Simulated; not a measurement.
# Gd4Cu4Cr12, PBE: a self-consistent calculation at fixed positions

Program: an electronic-structure code (development build), plane waves with its own PAW datasets. The cell is a slab in vacuum. It was generated, and needn't be a real material.

## Input

Lengths are in Å, energies in eV and positions fractional. Keys for the starting density, mixing and convergence are left out.

```yaml
crystal:
  lattice:
    - [5.522597, 0.0, 0.0]
    - [0.018242, -5.67704, 0.0]
    - [0.0, 0.0, 20.549975]
  atoms:
    - { symbol: Gd, position: [0.853239, 0.879033, 0.060972] }
    - { symbol: Gd, position: [0.394868, 0.110581, 0.181368] }
    - { symbol: Gd, position: [0.848526, 0.34041, 0.285791] }
    - { symbol: Gd, position: [0.377508, 0.620169, 0.417092] }
    - { symbol: Cu, position: [0.377037, 0.057264, 0.022973] }
    - { symbol: Cu, position: [0.857347, 0.286555, 0.145014] }
    - { symbol: Cu, position: [0.369834, 0.501084, 0.261408] }
    - { symbol: Cu, position: [0.868616, 0.772803, 0.385385] }
    - { symbol: Cr, position: [0.648396, 0.380329, 0.052202] }
    - { symbol: Cr, position: [0.131884, 0.637337, 0.172173] }
    - { symbol: Cr, position: [0.605318, 0.863022, 0.289774] }
    - { symbol: Cr, position: [0.168176, 0.094847, 0.400334] }
    - { symbol: Cr, position: [0.105399, 0.358834, 0.061771] }
    - { symbol: Cr, position: [0.611494, 0.637985, 0.187497] }
    - { symbol: Cr, position: [0.136089, 0.856056, 0.293853] }
    - { symbol: Cr, position: [0.640667, 0.09869, 0.405379] }
    - { symbol: Cr, position: [0.375292, 0.725851, 0.09106] }
    - { symbol: Cr, position: [0.866382, 0.952761, 0.205872] }
    - { symbol: Cr, position: [0.39382, 0.172637, 0.320406] }
    - { symbol: Cr, position: [0.866126, 0.419682, 0.43708] }
kpoints:
  mp_grid: { grid: [3, 3, 1], shift: [0.0, 0.0, 0.0] }
magnetization:
  spin_polarized: false
scf:
  occupations: { method: fermi_dirac }
  lower_state_search: "off"
hamiltonian:
  pseudopotentials: { kind: paw }
  xc: pbe
basis:
  ecutwfc: 420
```

## Result

- Free energy: -104316.6032 eV per cell, -5215.8302 eV per atom (its zero depends on the PAW datasets)
- Energy extrapolated to zero smearing: -104314.6651 eV per cell
- Valence electrons: 316
- k-points at the start of the run: 5
- Spin: not polarised

Electrons near each atom are the smooth valence density's integral over a sphere (radii in Å: Gd 1.40, Cu 1.40, Cr 1.40). The spheres may overlap, only waves up to 11 Å⁻¹ are summed, and the values aren't ionic charges.

| Atom | Electrons |
|---|---|
| Gd 1 | 15.94 |
| Gd 2 | 16.05 |
| Gd 3 | 16.02 |
| Gd 4 | 15.89 |
| Cu 5 | 18.57 |
| Cu 6 | 19.16 |
| Cu 7 | 19.24 |
| Cu 8 | 19.00 |
| Cr 9 | 13.29 |
| Cr 10 | 13.69 |
| Cr 11 | 13.91 |
| Cr 12 | 13.63 |
| Cr 13 | 13.35 |
| Cr 14 | 13.87 |
| Cr 15 | 13.64 |
| Cr 16 | 13.64 |
| Cr 17 | 13.72 |
| Cr 18 | 14.00 |
| Cr 19 | 14.37 |
| Cr 20 | 13.35 |

Long-wave Fourier components of the smooth valence density, as its integral over the cell times exp(-iG·r), in electrons:

| h k l | d, Å | Re | Im |
|---|---|---|---|
| 0 0 1 | 20.550 | 23.8 | -214 |
| 0 0 2 | 10.275 | -24.3 | -3.69 |
| 0 0 3 | 6.850 | 23.3 | -61.4 |
| 0 1 0 | 5.677 | 9.05 | -2.87 |
| 1 0 0 | 5.523 | -10.7 | 6.30 |
| 0 1 1 | 5.472 | 8.92 | -13.2 |
| 0 1 -1 | 5.472 | 1.06 | -8.20 |
| 1 0 1 | 5.333 | -1.88 | -0.06 |
| 1 0 -1 | 5.333 | -12.7 | -12.8 |
| 0 0 4 | 5.138 | -13.8 | -4.35 |
| 0 1 2 | 4.969 | -1.59 | 0.84 |
| 0 1 -2 | 4.969 | 12.3 | -23.3 |
| 1 0 2 | 4.864 | 5.90 | -1.47 |
| 1 0 -2 | 4.864 | 3.05 | 2.84 |

This state isn't known to be the ground state.
